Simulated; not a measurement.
# TmEr3InGe4Ni2, a composed functional: a self-consistent calculation at fixed positions

Program: an electronic-structure code (development build), plane waves with its own PAW datasets. The cell is a crystal's, with a point defect. It was generated, and needn't be a real material.

## Input

Lengths are in Å, energies in eV and positions fractional. Keys for the starting density, mixing and convergence are left out.

```yaml
crystal:
  lattice:
    - [0.035825, 4.103882, -0.034417]
    - [7.566547, -1.986446, -0.064162]
    - [2.25639, 0.073171, -6.333283]
  atoms:
    - { symbol: Tm, position: [0.416641, 0.816844, 0.379799] }
    - { symbol: Er, position: [0.502676, 0.154292, 0.649225] }
    - { symbol: Er, position: [0.333451, 0.692211, 0.913237] }
    - { symbol: Er, position: [0.691807, 0.313998, 0.111838] }
    - { symbol: In, position: [0.026049, 0.994909, 0.023251] }
    - { symbol: Ge, position: [0.24109, 0.435431, 0.719783] }
    - { symbol: Ge, position: [0.740365, 0.569147, 0.283152] }
    - { symbol: Ge, position: [0.048436, 0.119053, 0.364344] }
    - { symbol: Ge, position: [0.901998, 0.854331, 0.62736] }
    - { symbol: Ni, position: [0.272211, 0.420232, 0.36351] }
    - { symbol: Ni, position: [0.790516, 0.575694, 0.629718] }
kpoints:
  mp_grid: { grid: [5, 3, 3], shift: [0.0, 0.5, 0.0] }
magnetization:
  spin_polarized: false
scf:
  occupations: { method: fermi_dirac }
  lower_state_search: "off"
hamiltonian:
  pseudopotentials: { kind: paw }
  xc: { exchange: b88, correlation: pbe }
basis:
  ecutwfc: 420
```

## Result

- Free energy: -83836.8609 eV per cell, -7621.5328 eV per atom (its zero depends on the PAW datasets)
- Energy extrapolated to zero smearing: -83835.8961 eV per cell
- Valence electrons: 194
- k-points at the start of the run: 23
- Spin: not polarised

Electrons near each atom are the smooth valence density's integral over a sphere (radii in Å: Tm 1.40, Er 1.40, In 1.40, Ge 1.40, Ni 1.38). The spheres may overlap, only waves up to 11 Å⁻¹ are summed, and the values aren't ionic charges.

| Atom | Electrons |
|---|---|
| Tm 1 | 21.13 |
| Er 2 | 20.20 |
| Er 3 | 20.22 |
| Er 4 | 20.26 |
| In 5 | 11.62 |
| Ge 6 | 13.34 |
| Ge 7 | 13.78 |
| Ge 8 | 13.61 |
| Ge 9 | 13.77 |
| Ni 10 | 18.36 |
| Ni 11 | 18.24 |

Long-wave Fourier components of the smooth valence density, as its integral over the cell times exp(-iG·r), in electrons:

| h k l | d, Å | Re | Im |
|---|---|---|---|
| 0 1 0 | 7.117 | -19.8 | 4.84 |
| 0 0 1 | 6.308 | -28.5 | -3.40 |
| 0 1 1 | 5.824 | -10.8 | -1.90 |
| 0 1 -1 | 4.074 | 9.41 | -4.49 |
| 1 0 0 | 3.954 | -16.7 | -6.41 |
| 1 -1 0 | 3.931 | 4.02 | -4.13 |
| 0 2 1 | 3.693 | 10.7 | 1.03 |
| 0 2 0 | 3.558 | -3.20 | -1.02 |
| 1 0 1 | 3.533 | 6.99 | 1.33 |
| 1 -1 -1 | 3.462 | -25.9 | 4.69 |
| 0 1 2 | 3.343 | -8.18 | 8.90 |
| 1 -1 1 | 3.224 | -6.52 | -0.28 |
| 1 0 -1 | 3.193 | 0.48 | 1.80 |
| 0 0 2 | 3.154 | -9.56 | -1.77 |

This state isn't known to be the ground state.
